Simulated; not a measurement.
# Cd2SnNd, r2SCAN: a self-consistent calculation at fixed positions

Program: an electronic-structure code (development build), plane waves with its own PAW datasets. The cell is a known structure type with other elements put in, then strained and with its atoms displaced. It was generated, and needn't be a real material.

## Input

Lengths are in Å, energies in eV and positions fractional. Keys for the starting density, mixing and convergence are left out.

```yaml
crystal:
  lattice:
    - [0.01779, 3.539345, 3.557826]
    - [3.620109, -0.009555, 3.585171]
    - [3.622497, 3.569078, -0.011944]
  atoms:
    - { symbol: Cd, position: [0.253437, 0.256753, 0.238561] }
    - { symbol: Cd, position: [0.722013, 0.782906, 0.745498] }
    - { symbol: Sn, position: [0.98875, 0.024082, 0.986693] }
    - { symbol: Nd, position: [0.503352, 0.492394, 0.493895] }
kpoints:
  mp_grid: { grid: [5, 4, 4], shift: [0.0, 0.0, 0.0] }
magnetization:
  spin_polarized: false
scf:
  occupations: { method: tetrahedron }
hamiltonian:
  pseudopotentials: { kind: paw }
  xc: r2scan
basis:
  ecutwfc: 500
```

## Result

- Free energy: -29918.2396 eV per cell, -7479.5599 eV per atom (its zero depends on the PAW datasets)
- Valence electrons: 68
- k-points at the start of the run: 42
- Spin: not polarised

Electrons near each atom are the smooth valence density's integral over a sphere (radii in Å: Cd 1.40, Sn 1.40, Nd 1.40). The spheres may overlap, only waves up to 11 Å⁻¹ are summed, and the values aren't ionic charges.

| Atom | Electrons |
|---|---|
| Cd 1 | 18.90 |
| Cd 2 | 18.90 |
| Sn 3 | 12.25 |
| Nd 4 | 11.64 |

Long-wave Fourier components of the smooth valence density, as its integral over the cell times exp(-iG·r), in electrons:

| h k l | d, Å | Re | Im |
|---|---|---|---|
| 0 0 1 | 4.154 | 1.89 | 0.55 |
| 0 1 0 | 4.150 | 3.73 | -2.33 |
| 1 1 1 | 4.135 | 1.08 | -0.57 |
| 1 0 0 | 4.108 | -1.90 | 0.68 |
| 0 1 1 | 3.612 | -12.4 | 2.31 |
| 1 1 0 | 3.577 | -12.6 | 0.90 |
| 1 0 1 | 3.559 | -12.4 | -2.23 |
| 1 2 1 | 2.547 | 35.5 | -3.32 |
| 1 1 2 | 2.542 | 35.7 | 2.38 |
| 0 1 -1 | 2.537 | 35.1 | -5.66 |
| 1 0 -1 | 2.536 | 35.5 | 0.24 |
| 1 -1 0 | 2.528 | 34.5 | 5.81 |
| 2 1 1 | 2.509 | 35.1 | 2.58 |
| 1 2 2 | 2.177 | 4.11 | -1.13 |

This state isn't known to be the ground state.
